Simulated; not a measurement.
# W2As2O2, r2SCAN: a self-consistent calculation at fixed positions

Program: an electronic-structure code (development build), plane waves with its own PAW datasets. The cell is a known structure type with other elements put in, then strained and with its atoms displaced. It was generated, and needn't be a real material.

## Input

Lengths are in Å, energies in eV and positions fractional. Keys for the starting density, mixing and convergence are left out.

```yaml
crystal:
  lattice:
    - [3.345738, 0.01916, 0.035502]
    - [0.01916, 3.411437, 0.012934]
    - [0.078783, 0.028701, 7.437319]
  atoms:
    - { symbol: W, position: [0.719951, 0.748518, 0.363917] }
    - { symbol: W, position: [0.236609, 0.25254, 0.633858] }
    - { symbol: As, position: [0.278466, 0.27235, 0.176448] }
    - { symbol: As, position: [0.727146, 0.770711, 0.837435] }
    - { symbol: O, position: [0.726092, 0.236715, 0.501294] }
    - { symbol: O, position: [0.234317, 0.758856, 0.493923] }
kpoints:
  mp_grid: { grid: [5, 5, 3], shift: [0.0, 0.0, 0.0] }
magnetization:
  spin_polarized: false
scf:
  occupations: { method: gaussian, width: 0.023 }
  lower_state_search: "off"
hamiltonian:
  pseudopotentials: { kind: paw }
  xc: r2scan
basis:
  ecutwfc: 500
```

## Result

- Free energy: -31656.7559 eV per cell, -5276.1260 eV per atom (its zero depends on the PAW datasets)
- Energy extrapolated to zero smearing: -31656.7553 eV per cell
- Valence electrons: 70
- k-points at the start of the run: 38
- Spin: not polarised

Electrons near each atom are the smooth valence density's integral over a sphere (radii in Å: W 1.40, As 1.40, O 0.95). The spheres may overlap, only waves up to 11 Å⁻¹ are summed, and the values aren't ionic charges.

| Atom | Electrons |
|---|---|
| W 1 | 13.19 |
| W 2 | 13.08 |
| As 3 | 14.13 |
| As 4 | 14.01 |
| O 5 | 6.09 |
| O 6 | 6.10 |

Long-wave Fourier components of the smooth valence density, as its integral over the cell times exp(-iG·r), in electrons:

| h k l | d, Å | Re | Im |
|---|---|---|---|
| 0 0 1 | 7.436 | -14.2 | -0.88 |
| 0 0 2 | 3.718 | -4.59 | 1.30 |
| 0 1 0 | 3.411 | 0.35 | 0.01 |
| 1 0 0 | 3.345 | -4.57 | -0.10 |
| 0 1 1 | 3.109 | -6.69 | 3.26 |
| 0 1 -1 | 3.092 | 5.81 | -1.57 |
| 1 0 1 | 3.075 | -7.53 | 2.89 |
| 1 0 -1 | 3.027 | 5.90 | -0.95 |
| 0 1 2 | 2.523 | -26.0 | 3.17 |
| 1 0 2 | 2.513 | -24.3 | -0.32 |
| 0 1 -2 | 2.504 | 27.3 | -0.91 |
| 0 0 3 | 2.479 | -15.5 | 2.12 |
| 1 0 -2 | 2.461 | 26.6 | 2.45 |
| 1 1 0 | 2.402 | -20.1 | 2.09 |

This state isn't known to be the ground state.
